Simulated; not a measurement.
# Se2NaCr, PBE with spin-orbit coupling: a self-consistent calculation at fixed positions

Program: an electronic-structure code (development build), plane waves with its own PAW datasets. The cell is a known structure type with other elements put in, at an estimated volume. It was generated, and needn't be a real material.

## Input

Lengths are in Å, energies in eV and positions fractional. Keys for the starting density, mixing and convergence are left out.

```yaml
crystal:
  lattice:
    - [3.701026, 0.0, 0.0]
    - [-1.850513, 3.205183, 0.0]
    - [-1.850513, 1.068394, 6.878351]
  atoms:
    - { symbol: Se, position: [0.264, 0.736, 0.792] }
    - { symbol: Se, position: [0.736, 0.264, 0.208] }
    - { symbol: Na, position: [0.5, 0.5, 0.5] }
    - { symbol: Cr, position: [0.0, 0.0, 0.0] }
kpoints:
  mp_grid: { grid: [6, 6, 3], shift: [0.5, 0.5, 0.5] }
magnetization:
  noncollinear: true
  spin_orbit: true
scf:
  occupations: { method: fermi_dirac }
hamiltonian:
  pseudopotentials: { kind: paw_fr }
  xc: pbe
basis:
  ecutwfc: 420
```

## Result

- Free energy: -15804.6671 eV per cell, -3951.1668 eV per atom (its zero depends on the PAW datasets)
- Energy extrapolated to zero smearing: -15804.5525 eV per cell
- Valence electrons: 55
- k-points at the start of the run: 33
- Spin: spinor wavefunctions, with every site's spin moment under 0.01 μB

Electrons near each atom are the smooth valence density's integral over a sphere (radii in Å: Se 1.40, Na 1.40, Cr 1.40). The spheres may overlap, only waves up to 11 Å⁻¹ are summed, and the values aren't ionic charges.

| Atom | Electrons |
|---|---|
| Se 1 | 15.07 |
| Se 2 | 15.07 |
| Na 3 | 8.29 |
| Cr 4 | 13.25 |

Long-wave Fourier components of the smooth valence density, as its integral over the cell times exp(-iG·r), in electrons:

| h k l | d, Å | Re | Im |
|---|---|---|---|
| 0 0 1 | 6.878 | 12.2 | 0.00 |
| 0 0 2 | 3.439 | -3.39 | 0.00 |
| 1 0 0 | 3.167 | 0.93 | 0.00 |
| 1 -1 -1 | 3.167 | 0.93 | 0.00 |
| 0 1 0 | 3.167 | 0.93 | 0.00 |
| 1 0 -1 | 3.061 | -5.59 | 0.00 |
| 1 -1 0 | 3.061 | -5.59 | 0.00 |
| 0 1 1 | 3.061 | -5.59 | 0.00 |
| 1 0 1 | 2.723 | 34.2 | 0.00 |
| 1 -1 -2 | 2.723 | 34.2 | 0.00 |
| 0 1 -1 | 2.723 | 34.2 | 0.00 |
| 1 0 -2 | 2.531 | -6.09 | 0.00 |
| 1 -1 1 | 2.531 | -6.09 | 0.00 |
| 0 1 2 | 2.531 | -6.09 | 0.00 |

A later search on this cell and these settings reached a state 329 meV per atom lower, so the state above isn't the ground state.
